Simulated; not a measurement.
# NiFe, PBE: a self-consistent calculation at fixed positions

Program: an electronic-structure code (development build), plane waves with its own PAW datasets. The cell is a known structure type with other elements put in, at an estimated volume. It was generated, and needn't be a real material.

## Input

Lengths are in Å, energies in eV and positions fractional. Keys for the starting density, mixing and convergence are left out.

```yaml
crystal:
  lattice:
    - [2.56115807, 0.0, 0.0]
    - [-1.28057903, 2.21802795, 0.0]
    - [0.0, 0.0, 4.14907607]
  atoms:
    - { symbol: Ni, position: [0.333333333, 0.666666667, 0.25], spin: 1.61, spin_axis: [0.1663, 0.07505, 0.98322] }
    - { symbol: Fe, position: [0.666666667, 0.333333333, 0.75], spin: 3.21, spin_axis: [0.11473, 0.30723, 0.94469] }
kpoints:
  mp_grid: { grid: [8, 8, 4], shift: [0.0, 0.0, 0.0] }
magnetization:
  noncollinear: true
  spin_orbit: false
scf:
  occupations: { method: fermi_dirac }
hamiltonian:
  pseudopotentials: { kind: paw }
  xc: pbe
basis:
  ecutwfc: 420
```

## Result

The moments were held by a constraint that the input above leaves out: spin_locking {"lock_directions": true}.

- Free energy: -10320.1944 eV per cell, -5160.0972 eV per atom (its zero depends on the PAW datasets)
- Energy extrapolated to zero smearing: -10320.1612 eV per cell
- Valence electrons: 34
- k-points at the start of the run: 30
- Spin: spinor wavefunctions
- Total spin moment of the cell: about (0.4, 0.8, 3.1) μB

Electrons near each atom are the smooth valence density's integral over a sphere (radii in Å: Ni 1.38, Fe 1.40). The spheres may overlap, only waves up to 11 Å⁻¹ are summed, and the values aren't ionic charges. The spin moments are the program's own, under a smooth weight round each atom that overlaps its neighbours', so an atom can show some of a neighbour's spin and they needn't add up to the total.

| Atom | Electrons | Spin moment (x, y, z), μB |
|---|---|---|
| Ni 1 | 17.87 | 0.12, 0.06, 0.70 |
| Fe 2 | 15.84 | 0.29, 0.77, 2.37 |

Long-wave Fourier components of the smooth valence density, as the integral over the cell of the density times exp(-iG·r), in electrons:

| h k l | d, Å | Re | Im |
|---|---|---|---|
| 0 0 1 | 4.149 | 0.00 | -2.15 |
| 0 1 0 | 2.218 | -10.2 | 1.86 |
| 1 0 0 | 2.218 | -10.2 | -1.86 |
| 1 -1 0 | 2.218 | -10.2 | 1.86 |
| 0 0 2 | 2.075 | -19.4 | 0.00 |
| 0 1 1 | 1.956 | 15.9 | 1.03 |
| 0 1 -1 | 1.956 | -15.9 | -1.03 |
| 1 0 1 | 1.956 | -15.9 | 1.03 |
| 1 0 -1 | 1.956 | 15.9 | -1.03 |
| 1 -1 1 | 1.956 | 15.9 | 1.03 |
| 1 -1 -1 | 1.956 | -15.9 | -1.03 |
| 0 1 2 | 1.515 | 6.99 | -1.61 |
| 0 1 -2 | 1.515 | 6.99 | -1.61 |
| 1 0 2 | 1.515 | 6.99 | 1.61 |
